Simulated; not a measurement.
# P2Na6, r2SCAN: a self-consistent calculation at fixed positions

Program: an electronic-structure code (development build), plane waves with its own PAW datasets. The cell is strained, with displaced atoms. It was generated, and needn't be a real material. It carries a charge of -1 e.

## Input

Lengths are in Å, energies in eV and positions fractional. Keys for the starting density, mixing and convergence are left out.

```yaml
crystal:
  lattice:
    - [4.935355, -0.007889, 0.005965]
    - [-2.47451, 4.275434, -0.005493]
    - [0.010537, -0.00512, 8.777481]
  atoms:
    - { symbol: P, position: [0.333692, 0.69428, 0.228234] }
    - { symbol: P, position: [0.653872, 0.29838, 0.733661] }
    - { symbol: Na, position: [0.029479, 0.023641, 0.238479] }
    - { symbol: Na, position: [0.999662, 0.014408, 0.76473] }
    - { symbol: Na, position: [0.339463, 0.702347, 0.570415] }
    - { symbol: Na, position: [0.650408, 0.347484, 0.099665] }
    - { symbol: Na, position: [0.36965, 0.666215, 0.935492] }
    - { symbol: Na, position: [0.687049, 0.33413, 0.409158] }
kpoints:
  mp_grid: { grid: [4, 4, 2], shift: [0.5, 0.5, 0.0] }
magnetization:
  spin_polarized: false
scf:
  occupations: { method: fermi_dirac }
  lower_state_search: "off"
hamiltonian:
  pseudopotentials: { kind: paw }
  xc: r2scan
total_charge: -1
basis:
  ecutwfc: 500
```

## Result

- Free energy: -10448.2287 eV per cell, -1306.0286 eV per atom (its zero depends on the PAW datasets)
- Energy extrapolated to zero smearing: -10448.1755 eV per cell
- Valence electrons: 65
- k-points at the start of the run: 16
- Spin: not polarised

Electrons near each atom are the smooth valence density's integral over a sphere (radii in Å: P 1.39, Na 1.40). The spheres may overlap, only waves up to 11 Å⁻¹ are summed, and the values aren't ionic charges.

| Atom | Electrons |
|---|---|
| P 1 | 4.45 |
| P 2 | 4.38 |
| Na 3 | 8.40 |
| Na 4 | 8.38 |
| Na 5 | 8.31 |
| Na 6 | 8.34 |
| Na 7 | 8.37 |
| Na 8 | 8.33 |

Long-wave Fourier components of the smooth valence density, as the integral over the cell of the density times exp(-iG·r), in electrons:

| h k l | d, Å | Re | Im |
|---|---|---|---|
| 0 0 1 | 8.777 | 1.43 | -2.55 |
| 0 0 2 | 4.389 | -5.89 | -2.00 |
| 1 -1 0 | 4.279 | -3.15 | 0.17 |
| 0 1 0 | 4.271 | -1.21 | -0.80 |
| 1 0 0 | 4.268 | -4.97 | -0.36 |
| 1 -1 1 | 3.851 | -3.44 | 2.24 |
| 0 1 -1 | 3.843 | 6.67 | -1.76 |
| 1 -1 -1 | 3.842 | 13.9 | 0.37 |
| 1 0 1 | 3.840 | 4.59 | -0.56 |
| 0 1 1 | 3.839 | -7.79 | 2.72 |
| 1 0 -1 | 3.836 | -6.53 | -1.18 |
| 1 -1 2 | 3.068 | -19.2 | 4.33 |
| 0 1 -2 | 3.063 | -19.0 | 5.29 |
| 1 0 2 | 3.062 | -20.5 | 0.17 |

This state isn't known to be the ground state.
